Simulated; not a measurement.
# BH, PBE: a self-consistent calculation at fixed positions

Program: an electronic-structure code (development build), plane waves with its own PAW datasets. The system is an isolated atom, molecule or cluster in a periodic box.

## Input

Lengths are in Å, energies in eV and positions fractional. Keys for the starting density, mixing and convergence are left out.

```yaml
crystal:
  lattice:
    - [11.385461, 0.0, 0.0]
    - [0.0, 11.385461, 0.0]
    - [0.0, 0.0, 11.385461]
  atoms:
    - { symbol: B, position: [0.5, 0.5, 0.447141863], spin: 2.0 }
    - { symbol: H, position: [0.5, 0.5, 0.552858137] }
kpoints:
  mp_grid: { grid: [1, 1, 1], shift: [0.0, 0.0, 0.0] }
magnetization:
  spin_polarized: true
scf:
  occupations: { method: gaussian, width: 0.1445 }
hamiltonian:
  pseudopotentials: { kind: paw }
  xc: pbe
basis:
  ecutwfc: 420
```

## Result

- Free energy: -166.7850 eV per cell, -83.3925 eV per atom (its zero depends on the PAW datasets)
- Energy extrapolated to zero smearing: -166.7850 eV per cell
- Valence electrons: 4
- k-points at the start of the run: 1 (the crystal's symmetry wasn't imposed)
- Spin: collinear, with every site's spin moment under 0.01 μB

Electrons near each atom are the smooth valence density's integral over a sphere (radii in Å: B 1.15, H 0.66). The spheres may overlap, only waves up to 11 Å⁻¹ are summed, and the values aren't ionic charges.

| Atom | Electrons |
|---|---|
| B 1 | 2.28 |
| H 2 | 0.81 |

Long-wave Fourier components of the smooth valence density, as its integral over the cell times exp(-iG·r), in electrons:

| h k l | d, Å | Re | Im |
|---|---|---|---|
| 0 0 1 | 11.386 | -3.46 | -0.73 |
| 0 1 0 | 11.386 | -3.79 | 0.00 |
| 1 0 0 | 11.386 | -3.80 | 0.00 |
| 0 1 1 | 8.051 | 3.29 | 0.67 |
| 0 1 -1 | 8.051 | 3.29 | -0.67 |
| 1 0 1 | 8.051 | 3.30 | 0.67 |
| 1 0 -1 | 8.051 | 3.30 | -0.67 |
| 1 1 0 | 8.051 | 3.60 | 0.00 |
| 1 -1 0 | 8.051 | 3.61 | 0.00 |
| 1 1 1 | 6.573 | -3.13 | -0.61 |
| 1 1 -1 | 6.573 | -3.13 | 0.61 |
| 1 -1 1 | 6.573 | -3.14 | -0.62 |
| 1 -1 -1 | 6.573 | -3.14 | 0.62 |
| 0 0 2 | 5.693 | 2.22 | 0.95 |

This state isn't known to be the ground state.
